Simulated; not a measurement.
# Pd2LaAl3, r2SCAN: a self-consistent calculation at fixed positions

Program: an electronic-structure code (development build), plane waves with its own PAW datasets. The cell matches entry 1522022 of the Crystallography Open Database, at 0.975 times its volume per atom.

## Input

Lengths are in Å, energies in eV and positions fractional. Keys for the starting density, mixing and convergence are left out.

```yaml
crystal:
  lattice:
    - [5.46156096, 0.0, 0.0]
    - [-2.73078048, 4.72985402, 0.0]
    - [0.0, 0.0, 4.19092228]
  atoms:
    - { symbol: Pd, position: [0.3333, 0.6667, 0.0] }
    - { symbol: Pd, position: [0.6666, 0.3333, 0.0] }
    - { symbol: La, position: [0.0, 0.0, 0.0] }
    - { symbol: Al, position: [0.5, 0.0, 0.5] }
    - { symbol: Al, position: [0.5, 0.5, 0.5] }
    - { symbol: Al, position: [0.0, 0.5, 0.5] }
kpoints:
  mp_grid: { grid: [4, 4, 4], shift: [0.0, 0.0, 0.0] }
magnetization:
  spin_polarized: true
scf:
  occupations: { method: cold, width: 0.2474 }
hamiltonian:
  pseudopotentials: { kind: paw }
  xc: r2scan
basis:
  ecutwfc: 500
```

## Result

- Free energy: -21862.4831 eV per cell, -3643.7472 eV per atom (its zero depends on the PAW datasets)
- Energy extrapolated to zero smearing: -21862.4738 eV per cell
- Valence electrons: 56
- k-points at the start of the run: 21
- Spin: collinear, with every site's spin moment under 0.01 μB

Electrons near each atom are the smooth valence density's integral over a sphere (radii in Å: Pd 1.40, La 1.40, Al 1.40). The spheres may overlap, only waves up to 11 Å⁻¹ are summed, and the values aren't ionic charges.

| Atom | Electrons |
|---|---|
| Pd 1 | 17.52 |
| Pd 2 | 17.52 |
| La 3 | 8.20 |
| Al 4 | 2.29 |
| Al 5 | 2.29 |
| Al 6 | 2.29 |

Long-wave Fourier components of the smooth valence density, as its integral over the cell times exp(-iG·r), in electrons:

| h k l | d, Å | Re | Im |
|---|---|---|---|
| 0 1 0 | 4.730 | -9.58 | 0.00 |
| 1 0 0 | 4.730 | -9.59 | 0.00 |
| 1 -1 0 | 4.730 | -9.59 | 0.00 |
| 0 0 1 | 4.191 | 30.9 | 0.00 |
| 0 1 1 | 3.137 | -7.19 | 0.00 |
| 0 1 -1 | 3.137 | -7.19 | 0.00 |
| 1 0 1 | 3.137 | -7.20 | 0.00 |
| 1 0 -1 | 3.137 | -7.20 | 0.00 |
| 1 -1 1 | 3.137 | -7.20 | 0.00 |
| 1 -1 -1 | 3.137 | -7.20 | 0.00 |
| 1 1 0 | 2.731 | 24.5 | 0.01 |
| 1 -2 0 | 2.731 | 24.5 | 0.01 |
| 2 -1 0 | 2.731 | 24.5 | 0.01 |
| 0 2 0 | 2.365 | -6.79 | 0.00 |

This state isn't known to be the ground state.
